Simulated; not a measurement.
# BeSe2, PBE: a self-consistent calculation at fixed positions

Program: an electronic-structure code (development build), plane waves with its own PAW datasets. The cell is a known structure type with other elements put in, then strained and with its atoms displaced. It was generated, and needn't be a real material.

## Input

Lengths are in Å, energies in eV and positions fractional. Keys for the starting density, mixing and convergence are left out.

```yaml
crystal:
  lattice:
    - [3.433069, 0.013148, -0.045566]
    - [-1.705148, 3.03487, 0.064231]
    - [-0.077369, 0.081264, 5.729295]
  atoms:
    - { symbol: Be, position: [0.02917, 0.010043, 9.0e-05] }
    - { symbol: Se, position: [0.329508, 0.66499, 0.26183] }
    - { symbol: Se, position: [0.699019, 0.359295, 0.7563] }
kpoints:
  mp_grid: { grid: [6, 6, 3], shift: [0.5, 0.5, 0.0] }
magnetization:
  spin_polarized: false
scf:
  occupations: { method: fermi_dirac }
  lower_state_search: "off"
hamiltonian:
  pseudopotentials: { kind: paw }
  xc: pbe
basis:
  ecutwfc: 420
```

## Result

- Free energy: -11030.7592 eV per cell, -3676.9197 eV per atom (its zero depends on the PAW datasets)
- Energy extrapolated to zero smearing: -11030.7067 eV per cell
- Valence electrons: 34
- k-points at the start of the run: 54
- Spin: not polarised

Electrons near each atom are the smooth valence density's integral over a sphere (radii in Å: Be 1.31, Se 1.40). The spheres may overlap, only waves up to 11 Å⁻¹ are summed, and the values aren't ionic charges.

| Atom | Electrons |
|---|---|
| Be 1 | 1.76 |
| Se 2 | 14.75 |
| Se 3 | 14.80 |

Long-wave Fourier components of the smooth valence density, as its integral over the cell times exp(-iG·r), in electrons:

| h k l | d, Å | Re | Im |
|---|---|---|---|
| 0 0 1 | 5.726 | 0.88 | 0.04 |
| 0 1 0 | 3.041 | -12.0 | 0.92 |
| 1 0 0 | 2.999 | -8.11 | 0.68 |
| 1 -1 0 | 2.978 | -10.8 | 0.07 |
| 0 0 2 | 2.863 | -20.4 | 2.39 |
| 0 1 1 | 2.717 | 16.9 | -2.24 |
| 1 -1 -1 | 2.683 | -16.6 | -0.79 |
| 1 0 -1 | 2.668 | 18.7 | -0.67 |
| 0 1 -1 | 2.655 | -15.8 | 0.29 |
| 1 0 1 | 2.646 | -17.6 | 2.58 |
| 1 -1 1 | 2.603 | 17.1 | -1.23 |
| 0 1 2 | 2.114 | 8.80 | -1.68 |
| 1 -1 -2 | 2.103 | 8.99 | 0.88 |
| 1 0 -2 | 2.081 | 5.97 | 0.13 |

This state isn't known to be the ground state.
